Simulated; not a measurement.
# Mg2V4O8, PBE +U: a self-consistent calculation at fixed positions

Program: an electronic-structure code (development build), plane waves with its own PAW datasets. The cell is a known structure type with other elements put in, at an estimated volume. It was generated, and needn't be a real material.

## Input

Lengths are in Å, energies in eV and positions fractional. Keys for the starting density, mixing and convergence are left out.

```yaml
crystal:
  lattice:
    - [0.0, 4.17472265, 4.17472265]
    - [4.17472265, 0.0, 4.17472265]
    - [4.17472265, 4.17472265, 0.0]
  atoms:
    - { symbol: Mg, position: [0.125, 0.125, 0.125] }
    - { symbol: Mg, position: [0.875, 0.875, 0.875] }
    - { symbol: V, position: [0.5, 0.5, 0.5] }
    - { symbol: V, position: [0.0, 0.5, 0.5] }
    - { symbol: V, position: [0.5, 0.5, 0.0] }
    - { symbol: V, position: [0.5, 0.0, 0.5] }
    - { symbol: O, position: [0.2607, 0.2607, 0.2607] }
    - { symbol: O, position: [0.2821, 0.7393, 0.7393] }
    - { symbol: O, position: [0.2607, 0.2607, 0.7179] }
    - { symbol: O, position: [0.7393, 0.2821, 0.7393] }
    - { symbol: O, position: [0.7179, 0.2607, 0.2607] }
    - { symbol: O, position: [0.7393, 0.7393, 0.7393] }
    - { symbol: O, position: [0.2607, 0.7179, 0.2607] }
    - { symbol: O, position: [0.7393, 0.7393, 0.2821] }
kpoints:
  mp_grid: { grid: [4, 4, 4], shift: [0.0, 0.0, 0.0] }
magnetization:
  spin_polarized: true
scf:
  occupations: { method: fermi_dirac }
hamiltonian:
  pseudopotentials: { kind: paw }
  xc: pbe
  hubbard:
    projectors: all-electron-ortho-atomic
    sites: [{ species: V, l: d, u_eff: 3.19 }]
basis:
  ecutwfc: 420
```

## Result

- Free energy: -20042.0039 eV per cell, -1431.5717 eV per atom (its zero depends on the PAW datasets)
- Energy extrapolated to zero smearing: -20042.0038 eV per cell
- Valence electrons: 120
- k-points at the start of the run: 36 (the crystal's symmetry wasn't imposed)
- Spin: collinear
- Total spin moment of the cell: about 0.0 μB

Electrons near each atom are the smooth valence density's integral over a sphere (radii in Å: Mg 1.40, V 1.40, O 0.95). The spheres may overlap, only waves up to 11 Å⁻¹ are summed, and the values aren't ionic charges. The spin moments are the program's own, from other spheres that don't overlap.

| Atom | Electrons | Spin moment, μB |
|---|---|---|
| Mg 1 | 9.84 | 0.00 |
| Mg 2 | 9.84 | 0.00 |
| V 3 | 12.94 | 1.50 |
| V 4 | 12.94 | -1.50 |
| V 5 | 12.93 | 1.50 |
| V 6 | 12.93 | -1.50 |
| O 7 | 5.82 | -0.01 |
| O 8 | 5.82 | 0.01 |
| O 9 | 5.82 | 0.01 |
| O 10 | 5.82 | -0.01 |
| O 11 | 5.82 | 0.01 |
| O 12 | 5.82 | -0.01 |
| O 13 | 5.82 | -0.01 |
| O 14 | 5.82 | 0.01 |

Long-wave Fourier components of the smooth valence density, as its integral over the cell times exp(-iG·r), in electrons:

| h k l | d, Å | Re | Im |
|---|---|---|---|
| 0 1 0 | 4.821 | -13.6 | 0.00 |
| 1 0 0 | 4.821 | -13.6 | 0.00 |
| 1 1 1 | 4.821 | 13.6 | 0.00 |
| 0 0 1 | 4.821 | -13.6 | 0.00 |
| 0 1 1 | 4.175 | -0.03 | 0.00 |
| 1 2 1 | 2.952 | -14.8 | 0.00 |
| 1 -1 0 | 2.952 | 14.9 | 0.00 |
| 2 1 1 | 2.952 | -14.8 | 0.00 |
| 0 1 -1 | 2.952 | 14.8 | 0.00 |
| 1 0 -1 | 2.952 | 14.8 | 0.00 |
| 1 1 2 | 2.952 | -14.9 | 0.00 |
| 0 2 1 | 2.518 | -22.7 | 0.00 |
| 1 2 0 | 2.518 | -22.6 | 0.00 |
| 1 -1 1 | 2.518 | 22.6 | 0.00 |

This state isn't known to be the ground state.
